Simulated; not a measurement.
# TbSi2Hg2, PBE: a self-consistent calculation at fixed positions

Program: an electronic-structure code (development build), plane waves with its own PAW datasets. The cell is a known structure type with other elements put in, at an estimated volume. It was generated, and needn't be a real material.

## Input

Lengths are in Å, energies in eV and positions fractional. Keys for the starting density, mixing and convergence are left out.

```yaml
crystal:
  lattice:
    - [0.0, 4.445515, 0.0]
    - [4.445515, 0.0, 0.0]
    - [2.222758, 2.222758, -5.217333]
  atoms:
    - { symbol: Tb, position: [0.0, 0.0, 0.0] }
    - { symbol: Si, position: [0.3783, 0.3783, 0.2434] }
    - { symbol: Si, position: [0.6217, 0.6217, 0.7566] }
    - { symbol: Hg, position: [0.75, 0.25, 0.5] }
    - { symbol: Hg, position: [0.25, 0.75, 0.5] }
kpoints:
  mp_grid: { grid: [5, 5, 4], shift: [0.0, 0.0, 0.5] }
magnetization:
  spin_polarized: false
scf:
  occupations: { method: fermi_dirac }
  lower_state_search: "off"
hamiltonian:
  pseudopotentials: { kind: paw }
  xc: pbe
basis:
  ecutwfc: 420
```

## Result

- Free energy: -38837.4838 eV per cell, -7767.4968 eV per atom (its zero depends on the PAW datasets)
- Energy extrapolated to zero smearing: -38837.0553 eV per cell
- Valence electrons: 67
- k-points at the start of the run: 30
- Spin: not polarised

Electrons near each atom are the smooth valence density's integral over a sphere (radii in Å: Tb 1.40, Si 1.40, Hg 1.40). The spheres may overlap, only waves up to 11 Å⁻¹ are summed, and the values aren't ionic charges.

| Atom | Electrons |
|---|---|
| Tb 1 | 16.81 |
| Si 2 | 3.41 |
| Si 3 | 3.41 |
| Hg 4 | 18.85 |
| Hg 5 | 18.85 |

Long-wave Fourier components of the smooth valence density, as its integral over the cell times exp(-iG·r), in electrons:

| h k l | d, Å | Re | Im |
|---|---|---|---|
| 0 0 1 | 5.217 | -17.8 | 0.00 |
| 0 1 1 | 4.090 | 11.2 | 0.00 |
| 1 0 1 | 4.090 | 11.2 | 0.00 |
| 0 1 0 | 4.090 | 11.2 | 0.00 |
| 1 0 0 | 4.090 | 11.2 | 0.00 |
| 1 -1 0 | 3.143 | -11.5 | 0.00 |
| 1 1 1 | 3.143 | -11.5 | 0.00 |
| 0 1 2 | 2.739 | 11.9 | 0.00 |
| 0 1 -1 | 2.739 | 11.9 | 0.00 |
| 1 0 2 | 2.739 | 11.9 | 0.00 |
| 1 0 -1 | 2.739 | 11.9 | 0.00 |
| 1 -1 1 | 2.692 | 33.3 | 0.00 |
| 1 -1 -1 | 2.692 | 33.3 | 0.00 |
| 1 1 0 | 2.692 | 33.3 | 0.00 |

This state isn't known to be the ground state.
